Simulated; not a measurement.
# S6Mg2P2, r2SCAN: a self-consistent calculation at fixed positions

Program: an electronic-structure code (development build), plane waves with its own PAW datasets. The cell is a crystal's, with a point defect. It was generated, and needn't be a real material.

## Input

Lengths are in Å, energies in eV and positions fractional. Keys for the starting density, mixing and convergence are left out.

```yaml
crystal:
  lattice:
    - [5.783446, -0.0239, 0.056548]
    - [-2.912421, 5.467794, -0.069541]
    - [0.073237, -3.687312, 6.609481]
  atoms:
    - { symbol: S, position: [0.170736, 0.335257, 0.512257] }
    - { symbol: Mg, position: [0.828853, 0.642286, 0.485957] }
    - { symbol: S, position: [0.402664, 0.151689, 0.262407] }
    - { symbol: S, position: [0.0805, 0.502879, 0.245269] }
    - { symbol: S, position: [0.761662, 0.86841, 0.248273] }
    - { symbol: S, position: [0.60911, 0.854735, 0.758209] }
    - { symbol: S, position: [0.899815, 0.49233, 0.732357] }
    - { symbol: Mg, position: [0.243489, 0.145743, 0.745325] }
    - { symbol: P, position: [0.450645, 0.891614, 0.317884] }
    - { symbol: P, position: [0.580233, 0.112011, 0.642025] }
kpoints:
  mp_grid: { grid: [4, 4, 3], shift: [0.5, 0.0, 0.0] }
magnetization:
  spin_polarized: false
scf:
  occupations: { method: cold, width: 0.0351 }
  lower_state_search: "off"
hamiltonian:
  pseudopotentials: { kind: paw }
  xc: r2scan
basis:
  ecutwfc: 500
```

## Result

- Free energy: -10806.1355 eV per cell, -1080.6135 eV per atom (its zero depends on the PAW datasets)
- Energy extrapolated to zero smearing: -10806.1355 eV per cell
- Valence electrons: 66
- k-points at the start of the run: 24
- Spin: not polarised

Electrons near each atom are the smooth valence density's integral over a sphere (radii in Å: S 1.32, Mg 1.40, P 1.39). The spheres may overlap, only waves up to 11 Å⁻¹ are summed, and the values aren't ionic charges.

| Atom | Electrons |
|---|---|
| S 1 | 5.21 |
| Mg 2 | 9.06 |
| S 3 | 5.54 |
| S 4 | 5.37 |
| S 5 | 5.58 |
| S 6 | 5.26 |
| S 7 | 5.51 |
| Mg 8 | 9.09 |
| P 9 | 5.75 |
| P 10 | 5.36 |

Long-wave Fourier components of the smooth valence density, as the integral over the cell of the density times exp(-iG·r), in electrons:

| h k l | d, Å | Re | Im |
|---|---|---|---|
| 0 0 1 | 6.580 | -18.9 | 2.91 |
| 0 1 -1 | 5.279 | -2.73 | -3.70 |
| 1 0 0 | 4.943 | 1.12 | 1.01 |
| 1 -1 0 | 4.933 | 1.88 | -5.83 |
| 0 1 0 | 4.744 | 2.03 | -0.85 |
| 1 -1 1 | 4.594 | 1.66 | 8.90 |
| 1 0 -1 | 4.509 | -4.82 | -3.79 |
| 0 1 -2 | 3.688 | -7.83 | 5.86 |
| 1 0 1 | 3.561 | -0.36 | -3.68 |
| 1 -1 -1 | 3.514 | -5.88 | 1.00 |
| 0 0 2 | 3.290 | -13.7 | -0.57 |
| 0 1 1 | 3.176 | 10.8 | 0.56 |
| 1 -1 2 | 3.164 | 2.47 | -1.18 |
| 1 0 -2 | 3.106 | 5.94 | 8.41 |

This state isn't known to be the ground state.
